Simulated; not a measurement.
# Rb2F6C6, a composed functional: a self-consistent calculation at fixed positions

Program: an electronic-structure code (development build), plane waves with its own PAW datasets. The cell is a known structure type with other elements put in, then strained and with its atoms displaced. It was generated, and needn't be a real material.

## Input

Lengths are in Å, energies in eV and positions fractional. Keys for the starting density, mixing and convergence are left out.

```yaml
crystal:
  lattice:
    - [6.372786, 4.231909, 0.004113]
    - [6.363828, -4.218481, -0.018594]
    - [0.465885, -0.009661, -3.803421]
  atoms:
    - { symbol: Rb, position: [0.667857, 0.66184, 0.927319] }
    - { symbol: Rb, position: [0.332874, 0.333466, 0.087395] }
    - { symbol: F, position: [0.318621, 0.666485, 0.52368] }
    - { symbol: F, position: [0.669491, 0.326387, 0.483791] }
    - { symbol: F, position: [0.326282, 0.004851, 0.754129] }
    - { symbol: F, position: [0.999811, 0.671104, 0.25537] }
    - { symbol: F, position: [0.670507, 0.000418, 0.25033] }
    - { symbol: F, position: [0.997187, 0.334239, 0.725165] }
    - { symbol: C, position: [0.184271, 0.815474, 0.515277] }
    - { symbol: C, position: [0.823668, 0.171916, 0.481023] }
    - { symbol: C, position: [0.171676, 0.994514, 0.632728] }
    - { symbol: C, position: [0.995358, 0.840668, 0.346034] }
    - { symbol: C, position: [0.831822, 0.983776, 0.38548] }
    - { symbol: C, position: [0.017604, 0.173476, 0.624538] }
kpoints:
  mp_grid: { grid: [3, 3, 5], shift: [0.0, 0.0, 0.5] }
magnetization:
  spin_polarized: false
scf:
  occupations: { method: fermi_dirac }
  lower_state_search: "off"
hamiltonian:
  pseudopotentials: { kind: paw }
  xc: { exchange: slater, correlation: lyp }
basis:
  ecutwfc: 420
```

## Result

- Free energy: -12387.9900 eV per cell, -884.8564 eV per atom (its zero depends on the PAW datasets)
- Energy extrapolated to zero smearing: -12387.9081 eV per cell
- Valence electrons: 84
- k-points at the start of the run: 23
- Spin: not polarised

Electrons near each atom are the smooth valence density's integral over a sphere (radii in Å: Rb 1.40, F 0.96, C 1.06). The spheres may overlap, only waves up to 11 Å⁻¹ are summed, and the values aren't ionic charges.

| Atom | Electrons |
|---|---|
| Rb 1 | 7.42 |
| Rb 2 | 7.42 |
| F 3 | 7.00 |
| F 4 | 6.86 |
| F 5 | 6.82 |
| F 6 | 6.81 |
| F 7 | 6.82 |
| F 8 | 6.90 |
| C 9 | 5.43 |
| C 10 | 4.75 |
| C 11 | 4.92 |
| C 12 | 4.91 |
| C 13 | 5.08 |
| C 14 | 5.02 |

Long-wave Fourier components of the smooth valence density, as its integral over the cell times exp(-iG·r), in electrons:

| h k l | d, Å | Re | Im |
|---|---|---|---|
| 1 0 0 | 7.034 | 7.29 | -0.50 |
| 0 1 0 | 7.016 | 6.60 | 0.08 |
| 1 1 0 | 6.320 | 6.49 | 0.84 |
| 1 -1 0 | 4.225 | -4.18 | -0.66 |
| 0 0 1 | 3.803 | -16.0 | -0.47 |
| 2 1 0 | 3.775 | -4.97 | -0.78 |
| 1 2 0 | 3.767 | -5.55 | 0.83 |
| 2 0 0 | 3.517 | -7.38 | -0.60 |
| 0 2 0 | 3.508 | -5.59 | 0.09 |
| 1 1 1 | 3.451 | 7.30 | -0.16 |
| 0 1 1 | 3.450 | 1.92 | 0.64 |
| 1 0 1 | 3.438 | 3.53 | 0.06 |
| 1 0 -1 | 3.259 | -17.5 | 0.41 |
| 0 1 -1 | 3.246 | -12.6 | 1.13 |

This state isn't known to be the ground state.
